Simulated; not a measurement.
# Nb2Cl4Se4, PBE: a self-consistent calculation at fixed positions

Program: an electronic-structure code (development build), plane waves with its own PAW datasets. The cell is a known structure type with other elements put in, at an estimated volume. It was generated, and needn't be a real material.

## Input

Lengths are in Å, energies in eV and positions fractional. Keys for the starting density, mixing and convergence are left out.

```yaml
crystal:
  lattice:
    - [6.458399, 0.0, 0.0]
    - [3.2292, -5.660067, 0.0]
    - [2.552231, 0.0, -6.374591]
  atoms:
    - { symbol: Nb, position: [0.12712, 0.74576, 0.0] }
    - { symbol: Nb, position: [0.87288, 0.25424, 0.0] }
    - { symbol: Cl, position: [0.98577, 0.5841, 0.76765] }
    - { symbol: Cl, position: [0.43013, 0.5841, 0.23235] }
    - { symbol: Cl, position: [0.01423, 0.4159, 0.23235] }
    - { symbol: Cl, position: [0.56987, 0.4159, 0.76765] }
    - { symbol: Se, position: [0.8566, 0.0, 0.3304] }
    - { symbol: Se, position: [0.1434, 0.0, 0.6696] }
    - { symbol: Se, position: [0.65187, 0.0, 0.1345] }
    - { symbol: Se, position: [0.34813, 0.0, 0.8655] }
kpoints:
  mp_grid: { grid: [4, 3, 3], shift: [0.0, 0.5, 0.5] }
magnetization:
  spin_polarized: false
scf:
  occupations: { method: gaussian, width: 0.0127 }
  lower_state_search: "off"
hamiltonian:
  pseudopotentials: { kind: paw }
  xc: pbe
basis:
  ecutwfc: 420
```

## Result

- Free energy: -35307.7455 eV per cell, -3530.7745 eV per atom (its zero depends on the PAW datasets)
- Energy extrapolated to zero smearing: -35307.7455 eV per cell
- Valence electrons: 118
- k-points at the start of the run: 19
- Spin: not polarised

Electrons near each atom are the smooth valence density's integral over a sphere (radii in Å: Nb 1.40, Cl 1.28, Se 1.40). The spheres may overlap, only waves up to 11 Å⁻¹ are summed, and the values aren't ionic charges.

| Atom | Electrons |
|---|---|
| Nb 1 | 11.43 |
| Nb 2 | 11.43 |
| Cl 3 | 6.21 |
| Cl 4 | 6.21 |
| Cl 5 | 6.21 |
| Cl 6 | 6.21 |
| Se 7 | 15.24 |
| Se 8 | 15.24 |
| Se 9 | 15.27 |
| Se 10 | 15.27 |

Long-wave Fourier components of the smooth valence density, as the integral over the cell of the density times exp(-iG·r), in electrons:

| h k l | d, Å | Re | Im |
|---|---|---|---|
| 0 0 1 | 6.375 | 29.7 | 0.00 |
| 0 1 0 | 5.660 | 35.7 | 0.00 |
| 1 0 0 | 5.298 | 16.4 | 0.00 |
| 1 1 0 | 5.298 | 16.4 | 0.00 |
| 1 0 1 | 4.952 | 25.1 | 0.00 |
| 1 1 1 | 4.952 | 25.1 | 0.00 |
| 0 1 1 | 4.232 | 2.56 | 0.00 |
| 0 1 -1 | 4.232 | 2.56 | 0.00 |
| 1 0 -1 | 3.543 | -31.5 | 0.00 |
| 1 1 -1 | 3.543 | -31.5 | 0.00 |
| 1 0 2 | 3.242 | 6.22 | 0.00 |
| 1 1 2 | 3.242 | 6.22 | 0.00 |
| 2 1 1 | 3.211 | 8.57 | 0.00 |
| 1 2 0 | 3.194 | -11.1 | 0.00 |

This state isn't known to be the ground state.
